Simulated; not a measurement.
# Ir3Cs, r2SCAN with spin-orbit coupling: a self-consistent calculation at fixed positions

Program: an electronic-structure code (development build), plane waves with its own PAW datasets. The cell is a known structure type with other elements put in, at an estimated volume. It was generated, and needn't be a real material.

## Input

Lengths are in Å, energies in eV and positions fractional. Keys for the starting density, mixing and convergence are left out.

```yaml
crystal:
  lattice:
    - [4.491518, 0.0, 0.0]
    - [0.0, 4.491518, 0.0]
    - [0.0, 0.0, 4.491518]
  atoms:
    - { symbol: Ir, position: [0.0, 0.5, 0.5] }
    - { symbol: Ir, position: [0.5, 0.0, 0.5] }
    - { symbol: Ir, position: [0.5, 0.5, 0.0] }
    - { symbol: Cs, position: [0.0, 0.0, 0.0] }
kpoints:
  mp_grid: { grid: [4, 4, 4], shift: [0.5, 0.5, 0.5] }
magnetization:
  noncollinear: true
  spin_orbit: true
scf:
  occupations: { method: fermi_dirac, width: 0.0125 }
hamiltonian:
  pseudopotentials: { kind: paw_fr }
  xc: r2scan
basis:
  ecutwfc: 500
```

## Result

- Free energy: -41436.2036 eV per cell, -10359.0509 eV per atom (its zero depends on the PAW datasets)
- Energy extrapolated to zero smearing: -41436.2035 eV per cell
- Valence electrons: 60
- k-points at the start of the run: 4
- Spin: spinor wavefunctions, with every site's spin moment under 0.01 μB

Electrons near each atom are the smooth valence density's integral over a sphere (radii in Å: Ir 1.40, Cs 1.40). The spheres may overlap, only waves up to 11 Å⁻¹ are summed, and the values aren't ionic charges.

| Atom | Electrons |
|---|---|
| Ir 1 | 15.50 |
| Ir 2 | 15.50 |
| Ir 3 | 15.50 |
| Cs 4 | 6.82 |

Long-wave Fourier components of the smooth valence density, as its integral over the cell times exp(-iG·r), in electrons:

| h k l | d, Å | Re | Im |
|---|---|---|---|
| 0 0 1 | 4.492 | -7.87 | 0.00 |
| 0 1 0 | 4.492 | -7.87 | 0.00 |
| 1 0 0 | 4.492 | -7.87 | 0.00 |
| 0 1 1 | 3.176 | -7.15 | 0.00 |
| 0 1 -1 | 3.176 | -7.15 | 0.00 |
| 1 0 1 | 3.176 | -7.15 | 0.00 |
| 1 0 -1 | 3.176 | -7.15 | 0.00 |
| 1 1 0 | 3.176 | -7.15 | 0.00 |
| 1 -1 0 | 3.176 | -7.15 | 0.00 |
| 1 1 1 | 2.593 | 27.4 | 0.00 |
| 1 1 -1 | 2.593 | 27.4 | 0.00 |
| 1 -1 1 | 2.593 | 27.4 | 0.00 |
| 1 -1 -1 | 2.593 | 27.4 | 0.00 |
| 0 0 2 | 2.246 | 22.0 | 0.00 |

This state isn't known to be the ground state.
